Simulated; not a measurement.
# COFH3, a composed functional: a self-consistent calculation at fixed positions

Program: an electronic-structure code (development build), plane waves with its own PAW datasets. The system is an isolated atom, molecule or cluster in a periodic box.

## Input

Lengths are in Å, energies in eV and positions fractional. Keys for the starting density, mixing and convergence are left out.

```yaml
crystal:
  lattice:
    - [9.975363, 0.0, 0.0]
    - [0.0, 9.992146, 0.0]
    - [0.0, 0.0, 10.356451]
  atoms:
    - { symbol: C, position: [0.489870162, 0.473758701, 0.477166557] }
    - { symbol: O, position: [0.520068651, 0.596767106, 0.552835794] }
    - { symbol: F, position: [0.403911313, 0.403232894, 0.547818997] }
    - { symbol: H, position: [0.446603871, 0.508257226, 0.389048521] }
    - { symbol: H, position: [0.57841278, 0.417785939, 0.465511151] }
    - { symbol: H, position: [0.596088687, 0.566896649, 0.610951479] }
kpoints:
  mp_grid: { grid: [1, 1, 1], shift: [0.0, 0.0, 0.0] }
magnetization:
  spin_polarized: false
scf:
  occupations: { method: fermi_dirac }
  lower_state_search: "off"
hamiltonian:
  pseudopotentials: { kind: paw }
  xc: { exchange: r2scan, correlation: pbe }
basis:
  ecutwfc: 500
```

## Result

- Free energy: -1677.1665 eV per cell, -279.5277 eV per atom (its zero depends on the PAW datasets)
- Energy extrapolated to zero smearing: -1677.1665 eV per cell
- Valence electrons: 20
- k-points at the start of the run: 1
- Spin: not polarised

Electrons near each atom are the smooth valence density's integral over a sphere (radii in Å: C 1.06, O 0.95, F 0.96, H 0.66). The spheres may overlap, only waves up to 11 Å⁻¹ are summed, and the values aren't ionic charges.

| Atom | Electrons |
|---|---|
| C 1 | 5.10 |
| O 2 | 5.89 |
| F 3 | 6.92 |
| H 4 | 0.93 |
| H 5 | 0.96 |
| H 6 | 0.95 |

Long-wave Fourier components of the smooth valence density, as its integral over the cell times exp(-iG·r), in electrons:

| h k l | d, Å | Re | Im |
|---|---|---|---|
| 0 0 1 | 10.357 | -18.3 | 3.26 |
| 0 1 0 | 9.992 | -16.7 | -1.14 |
| 1 0 0 | 9.975 | -17.7 | -2.90 |
| 0 1 1 | 7.191 | 14.9 | -1.25 |
| 0 1 -1 | 7.191 | 15.5 | 3.63 |
| 1 0 1 | 7.185 | 16.8 | -0.07 |
| 1 0 -1 | 7.185 | 15.6 | 5.49 |
| 1 1 0 | 7.060 | 12.2 | 2.81 |
| 1 -1 0 | 7.060 | 17.5 | 1.88 |
| 1 1 1 | 5.833 | -11.1 | -1.57 |
| 1 1 -1 | 5.833 | -11.1 | -3.90 |
| 1 -1 1 | 5.833 | -16.8 | 1.32 |
| 1 -1 -1 | 5.833 | -15.1 | -4.62 |
| 0 0 2 | 5.178 | 13.9 | -5.73 |

This state isn't known to be the ground state.
